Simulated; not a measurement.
# Cu6Sb2Se8, a composed functional +U: a self-consistent calculation at fixed positions

Program: an electronic-structure code (development build), plane waves with its own PAW datasets. The cell is a slab in vacuum. It was generated, and needn't be a real material.

## Input

Lengths are in Å, energies in eV and positions fractional. Keys for the starting density, mixing and convergence are left out.

```yaml
crystal:
  lattice:
    - [5.719686, 0.0, 0.0]
    - [2.853469, -6.409206, 0.0]
    - [0.0, 0.0, 26.47982728]
  atoms:
    - { symbol: Cu, position: [0.388698, 0.234229, 0.41607109], spin: 1.0 }
    - { symbol: Cu, position: [0.181022, 0.632129, 0.60665306], spin: -1.0 }
    - { symbol: Sb, position: [0.982875, 0.027761, 0.32099907] }
    - { symbol: Sb, position: [0.780056, 0.447321, 0.51139326] }
    - { symbol: Se, position: [0.46228, 0.530278, 0.43780306] }
    - { symbol: Se, position: [0.236918, 0.94333, 0.63267817] }
    - { symbol: Se, position: [0.18715, 0.120277, 0.48584812] }
    - { symbol: Se, position: [0.986043, 0.543731, 0.67900093] }
    - { symbol: Se, position: [0.069008, 0.360131, 0.34469088] }
    - { symbol: Se, position: [0.864995, 0.753662, 0.53967249] }
    - { symbol: Se, position: [0.790738, 0.927012, 0.38848484] }
    - { symbol: Se, position: [0.556161, 0.327751, 0.58981963] }
    - { symbol: Cu, position: [0.685899, 0.615226, 0.36784525], spin: 1.0 }
    - { symbol: Cu, position: [0.452927, 0.036597, 0.55949718], spin: -1.0 }
    - { symbol: Cu, position: [0.063385, 0.839244, 0.46787186], spin: 1.0 }
    - { symbol: Cu, position: [0.876359, 0.22906, 0.65876704], spin: -1.0 }
kpoints:
  mp_grid: { grid: [4, 3, 1], shift: [0.0, 0.5, 0.0] }
magnetization:
  spin_polarized: true
scf:
  occupations: { method: fermi_dirac, width: 0.1253 }
hamiltonian:
  pseudopotentials: { kind: paw }
  xc: { exchange: rpbe, correlation: pbe }
  hubbard:
    projectors: all-electron-ortho-atomic
    sites: [{ species: Cu, l: d, u_eff: 5.66 }]
efield:
  axis: 3
  dipole_correction: true
basis:
  ecutwfc: 420
```

## Result

- Free energy: -96566.0764 eV per cell, -6035.3798 eV per atom (its zero depends on the PAW datasets)
- Energy extrapolated to zero smearing: -96565.8463 eV per cell
- Valence electrons: 272
- k-points at the start of the run: 7
- Spin: collinear

Electrons near each atom are the smooth valence density's integral over a sphere (radii in Å: Cu 1.40, Sb 1.40, Se 1.40). The spheres may overlap, only waves up to 11 Å⁻¹ are summed, and the values aren't ionic charges. The spin moments are the program's own, from other spheres that don't overlap.

| Atom | Electrons | Spin moment, μB |
|---|---|---|
| Cu 1 | 18.52 | 0.00 |
| Cu 2 | 18.62 | -0.06 |
| Sb 3 | 13.04 | 0.01 |
| Sb 4 | 13.03 | 0.00 |
| Se 5 | 15.09 | 0.00 |
| Se 6 | 14.92 | -0.07 |
| Se 7 | 15.07 | 0.00 |
| Se 8 | 14.72 | -0.46 |
| Se 9 | 15.02 | 0.00 |
| Se 10 | 15.10 | -0.01 |
| Se 11 | 15.16 | 0.00 |
| Se 12 | 14.98 | -0.02 |
| Cu 13 | 18.45 | 0.00 |
| Cu 14 | 18.53 | -0.01 |
| Cu 15 | 18.51 | 0.00 |
| Cu 16 | 18.35 | -0.05 |

Long-wave Fourier components of the smooth valence density, as its integral over the cell times exp(-iG·r), in electrons:

| h k l | d, Å | Re | Im |
|---|---|---|---|
| 0 0 1 | 26.480 | -210 | 2.62 |
| 0 0 2 | 13.240 | 72.6 | -2.15 |
| 0 0 3 | 8.827 | 37.4 | -1.28 |
| 0 0 4 | 6.620 | -60.4 | 4.19 |
| 0 1 0 | 6.409 | -0.70 | -7.14 |
| 0 1 1 | 6.229 | -2.90 | -5.46 |
| 0 1 -1 | 6.229 | -3.00 | 7.87 |
| 0 1 2 | 5.769 | 10.9 | 10.7 |
| 0 1 -2 | 5.769 | 10.3 | 9.54 |
| 0 0 5 | 5.296 | 19.8 | -3.46 |
| 1 0 0 | 5.225 | 32.5 | -3.42 |
| 1 1 0 | 5.221 | -0.90 | 0.84 |
| 0 1 3 | 5.186 | -17.8 | -2.57 |
| 0 1 -3 | 5.186 | -13.0 | -26.1 |

This state isn't known to be the ground state.
